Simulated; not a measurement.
# Cu2Sc2O4, PBE +U: a self-consistent calculation at fixed positions

Program: an electronic-structure code (development build), plane waves with its own PAW datasets. The cell matches entry 4000164 of the Crystallography Open Database, at 0.988 times its volume per atom.

## Input

Lengths are in Å, energies in eV and positions fractional. Keys for the starting density, mixing and convergence are left out.

```yaml
crystal:
  lattice:
    - [3.21442191, 0.0, 0.0]
    - [-1.60721096, 2.78377403, 0.0]
    - [0.0, 0.0, 11.36675362]
  atoms:
    - { symbol: Cu, position: [0.3333, 0.6667, 0.25] }
    - { symbol: Cu, position: [0.6666, 0.3333, 0.75] }
    - { symbol: Sc, position: [0.0, 0.0, 0.0] }
    - { symbol: Sc, position: [0.0, 0.0, 0.5] }
    - { symbol: O, position: [0.3333, 0.6667, 0.08969] }
    - { symbol: O, position: [0.6666, 0.3333, 0.58969] }
    - { symbol: O, position: [0.3333, 0.6667, 0.41031] }
    - { symbol: O, position: [0.6667, 0.3334, 0.91031] }
kpoints:
  mp_grid: { grid: [6, 6, 2], shift: [0.0, 0.0, 0.5] }
magnetization:
  spin_polarized: false
scf:
  occupations: { method: fermi_dirac }
hamiltonian:
  pseudopotentials: { kind: paw }
  xc: pbe
  hubbard:
    projectors: all-electron-ortho-atomic
    sites: [{ species: Cu, l: d, u: 2.46, j: 0.77 }]
basis:
  ecutwfc: 420
```

## Result

- Free energy: -19800.2161 eV per cell, -2475.0270 eV per atom (its zero depends on the PAW datasets)
- Energy extrapolated to zero smearing: -19800.2161 eV per cell
- Valence electrons: 84
- k-points at the start of the run: 36
- Spin: not polarised

Electrons near each atom are the smooth valence density's integral over a sphere (radii in Å: Cu 1.40, Sc 1.40, O 0.95). The spheres may overlap, only waves up to 11 Å⁻¹ are summed, and the values aren't ionic charges.

| Atom | Electrons |
|---|---|
| Cu 1 | 19.04 |
| Cu 2 | 19.04 |
| Sc 3 | 9.99 |
| Sc 4 | 9.99 |
| O 5 | 5.79 |
| O 6 | 5.79 |
| O 7 | 5.79 |
| O 8 | 5.79 |

Eigenvalues of the Hubbard occupation matrices (for one spin):

- Cu 1 3d: 0.86 0.99 0.99 1.00 1.00
- Cu 2 3d: 0.86 0.99 0.99 1.00 1.00

Long-wave Fourier components of the smooth valence density, as its integral over the cell times exp(-iG·r), in electrons:

| h k l | d, Å | Re | Im |
|---|---|---|---|
| 0 0 2 | 5.683 | -7.18 | 0.00 |
| 0 0 4 | 2.842 | 29.6 | 0.00 |
| 0 1 0 | 2.784 | -10.8 | 0.00 |
| 1 -1 0 | 2.784 | -10.8 | -0.01 |
| 1 0 0 | 2.784 | -10.8 | -0.01 |
| 0 1 1 | 2.704 | 31.7 | 0.00 |
| 0 1 -1 | 2.704 | -31.7 | 0.00 |
| 1 -1 1 | 2.704 | 31.7 | 0.01 |
| 1 -1 -1 | 2.704 | -31.7 | -0.01 |
| 1 0 1 | 2.704 | -31.7 | -0.01 |
| 1 0 -1 | 2.704 | 31.7 | 0.01 |
| 0 1 2 | 2.500 | 20.5 | 0.00 |
| 0 1 -2 | 2.500 | 20.5 | 0.00 |
| 1 -1 2 | 2.500 | 20.5 | 0.00 |

This state isn't known to be the ground state.
